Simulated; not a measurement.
# BeH, a composed functional: a self-consistent calculation at fixed positions

Program: an electronic-structure code (development build), plane waves with its own PAW datasets. The cell is a known structure type with other elements put in, at an estimated volume. It was generated, and needn't be a real material.

## Input

Lengths are in Å, energies in eV and positions fractional. Keys for the starting density, mixing and convergence are left out.

```yaml
crystal:
  lattice:
    - [0.0, 1.882764, 1.882764]
    - [1.882764, 0.0, 1.882764]
    - [1.882764, 1.882764, 0.0]
  atoms:
    - { symbol: Be, position: [0.0, 0.0, 0.0] }
    - { symbol: H, position: [0.5, 0.5, 0.5] }
kpoints:
  mp_grid: { grid: [5, 5, 5], shift: [0, 0, 0] }
magnetization:
  spin_polarized: false
scf:
  occupations: { method: fermi_dirac }
hamiltonian:
  pseudopotentials: { kind: paw }
  xc: { exchange: pbesol, correlation: pbesol, exx: { coeff: 0.42 } }
basis:
  ecutwfc: 420
```

## Result

The hybrid ran on the mesh above. Its free energy and density were then corrected to a 8×8×8 mesh, by adding the change that a PBEsol run showed between the two meshes.

- Free energy: -106.1361 eV per cell, -53.0680 eV per atom (its zero depends on the PAW datasets)
- Valence electrons: 3
- k-points at the start of the run: 10
- Spin: not polarised

Electrons near each atom are the smooth valence density's integral over a sphere (radii in Å: Be 1.31, H 0.66). The spheres may overlap, only waves up to 11 Å⁻¹ are summed, and the values aren't ionic charges.

| Atom | Electrons |
|---|---|
| Be 1 | 1.82 |
| H 2 | 0.62 |

Long-wave Fourier components of the smooth valence density, as its integral over the cell times exp(-iG·r), in electrons:

| h k l | d, Å | Re | Im |
|---|---|---|---|
| 0 0 1 | 2.174 | -0.38 | 0.00 |
| 0 1 0 | 2.174 | -0.38 | 0.00 |
| 1 0 0 | 2.174 | -0.38 | 0.00 |
| 1 1 1 | 2.174 | -0.38 | 0.00 |
| 0 1 1 | 1.883 | 0.31 | 0.00 |
| 1 0 1 | 1.883 | 0.31 | 0.00 |
| 1 1 0 | 1.883 | 0.31 | 0.00 |
| 1 1 2 | 1.331 | 0.11 | 0.00 |
| 1 -1 0 | 1.331 | 0.11 | 0.00 |
| 0 1 -1 | 1.331 | 0.11 | 0.00 |
| 1 0 -1 | 1.331 | 0.11 | 0.00 |
| 1 2 1 | 1.331 | 0.11 | 0.00 |
| 2 1 1 | 1.331 | 0.11 | 0.00 |
| 0 2 1 | 1.135 | -0.12 | 0.00 |

This state isn't known to be the ground state.
